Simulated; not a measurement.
# Li4Te4In4, r2SCAN: a self-consistent calculation at fixed positions

Program: an electronic-structure code (development build), plane waves with its own PAW datasets. The cell is a known structure type with other elements put in, at an estimated volume. It was generated, and needn't be a real material.

## Input

Lengths are in Å, energies in eV and positions fractional. Keys for the starting density, mixing and convergence are left out.

```yaml
crystal:
  lattice:
    - [7.17058, 0.0, 0.0]
    - [0.0, 6.864259, 0.0]
    - [-3.392281, 0.0, 6.649115]
  atoms:
    - { symbol: Li, position: [0.34, 0.3867, 0.6053] }
    - { symbol: Li, position: [0.66, 0.8867, 0.8947] }
    - { symbol: Li, position: [0.66, 0.6133, 0.3947] }
    - { symbol: Li, position: [0.34, 0.1133, 0.1053] }
    - { symbol: Te, position: [0.8127, 0.3585, 0.0662] }
    - { symbol: Te, position: [0.1873, 0.8585, 0.4338] }
    - { symbol: Te, position: [0.1873, 0.6415, 0.9338] }
    - { symbol: Te, position: [0.8127, 0.1415, 0.5662] }
    - { symbol: In, position: [0.0378, 0.1956, 0.3896] }
    - { symbol: In, position: [0.9622, 0.6956, 0.1104] }
    - { symbol: In, position: [0.9622, 0.8044, 0.6104] }
    - { symbol: In, position: [0.0378, 0.3044, 0.8896] }
kpoints:
  mp_grid: { grid: [3, 3, 3], shift: [0.5, 0.5, 0.0] }
magnetization:
  spin_polarized: false
scf:
  occupations: { method: fermi_dirac, width: 0.0325 }
  lower_state_search: "off"
hamiltonian:
  pseudopotentials: { kind: paw }
  xc: r2scan
basis:
  ecutwfc: 500
```

## Result

- Free energy: -51241.1983 eV per cell, -4270.0999 eV per atom (its zero depends on the PAW datasets)
- Energy extrapolated to zero smearing: -51241.1983 eV per cell
- Valence electrons: 128
- k-points at the start of the run: 10
- Spin: not polarised

Electrons near each atom are the smooth valence density's integral over a sphere (radii in Å: Li 1.40, Te 1.40, In 1.40). The spheres may overlap, only waves up to 11 Å⁻¹ are summed, and the values aren't ionic charges.

| Atom | Electrons |
|---|---|
| Li 1 | 2.53 |
| Li 2 | 2.53 |
| Li 3 | 2.53 |
| Li 4 | 2.53 |
| Te 5 | 14.50 |
| Te 6 | 14.50 |
| Te 7 | 14.50 |
| Te 8 | 14.50 |
| In 9 | 11.98 |
| In 10 | 11.98 |
| In 11 | 11.98 |
| In 12 | 11.98 |

Long-wave Fourier components of the smooth valence density, as its integral over the cell times exp(-iG·r), in electrons:

| h k l | d, Å | Re | Im |
|---|---|---|---|
| 1 0 0 | 6.387 | 60.1 | 0.00 |
| 0 1 1 | 4.776 | -34.3 | 0.00 |
| 0 1 -1 | 4.776 | -34.3 | 0.00 |
| 1 1 0 | 4.676 | 21.7 | 0.00 |
| 1 -1 0 | 4.676 | -21.7 | 0.00 |
| 1 1 -1 | 4.615 | -6.41 | 0.00 |
| 1 -1 -1 | 4.615 | -6.41 | 0.00 |
| 1 0 -2 | 3.722 | -15.3 | 0.00 |
| 0 2 0 | 3.432 | -34.3 | 0.00 |
| 1 1 1 | 3.338 | -33.5 | 0.00 |
| 1 -1 1 | 3.338 | -33.5 | 0.00 |
| 0 0 2 | 3.325 | 36.3 | 0.00 |
| 1 1 -2 | 3.272 | -5.96 | 0.00 |
| 1 -1 -2 | 3.272 | 5.96 | 0.00 |

This state isn't known to be the ground state.
